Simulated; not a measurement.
# Ba, PBEsol: a self-consistent calculation at fixed positions

Program: an electronic-structure code (development build), plane waves with its own PAW datasets. The system is an isolated atom, molecule or cluster in a periodic box.

## Input

Lengths are in Å, energies in eV and positions fractional. Keys for the starting density, mixing and convergence are left out.

```yaml
crystal:
  lattice:
    - [9.207913, 0.0, 0.0]
    - [0.0, 11.937423, 0.0]
    - [0.0, 0.0, 10.149286]
  atoms:
    - { symbol: Ba, position: [0.537303, 0.673418, 0.447289] }
kpoints:
  mp_grid: { grid: [1, 1, 1], shift: [0.0, 0.0, 0.0] }
magnetization:
  spin_polarized: false
scf:
  occupations: { method: fermi_dirac, width: 0.0136 }
  lower_state_search: "off"
hamiltonian:
  pseudopotentials: { kind: paw }
  xc: pbesol
basis:
  ecutwfc: 420
```

## Result

- Free energy: -5860.5915 eV per cell, -5860.5915 eV per atom (its zero depends on the PAW datasets)
- Energy extrapolated to zero smearing: -5860.5915 eV per cell
- Valence electrons: 10
- k-points at the start of the run: 1
- Spin: not polarised

Electrons near each atom are the smooth valence density's integral over a sphere (radii in Å: Ba 1.40). The spheres may overlap, only waves up to 11 Å⁻¹ are summed, and the values aren't ionic charges.

| Atom | Electrons |
|---|---|
| Ba 1 | 7.19 |

Long-wave Fourier components of the smooth valence density, as its integral over the cell times exp(-iG·r), in electrons:

| h k l | d, Å | Re | Im |
|---|---|---|---|
| 0 1 0 | 11.937 | -4.18 | 8.01 |
| 0 0 1 | 10.149 | -8.21 | -2.82 |
| 1 0 0 | 9.208 | -8.17 | 1.95 |
| 0 1 1 | 7.732 | 5.77 | -5.47 |
| 0 1 -1 | 7.732 | 1.19 | -7.86 |
| 1 1 0 | 7.291 | 1.89 | -7.48 |
| 1 -1 0 | 7.291 | 5.06 | 5.83 |
| 1 0 1 | 6.820 | 7.44 | 0.72 |
| 1 0 -1 | 6.820 | 6.31 | -4.00 |
| 0 2 0 | 5.969 | -4.01 | -5.75 |
| 1 1 1 | 5.921 | -3.78 | 5.80 |
| 1 1 -1 | 5.921 | 0.58 | 6.90 |
| 1 -1 1 | 5.921 | -2.60 | -6.42 |
| 1 -1 -1 | 5.921 | -5.99 | -3.46 |

This state isn't known to be the ground state.
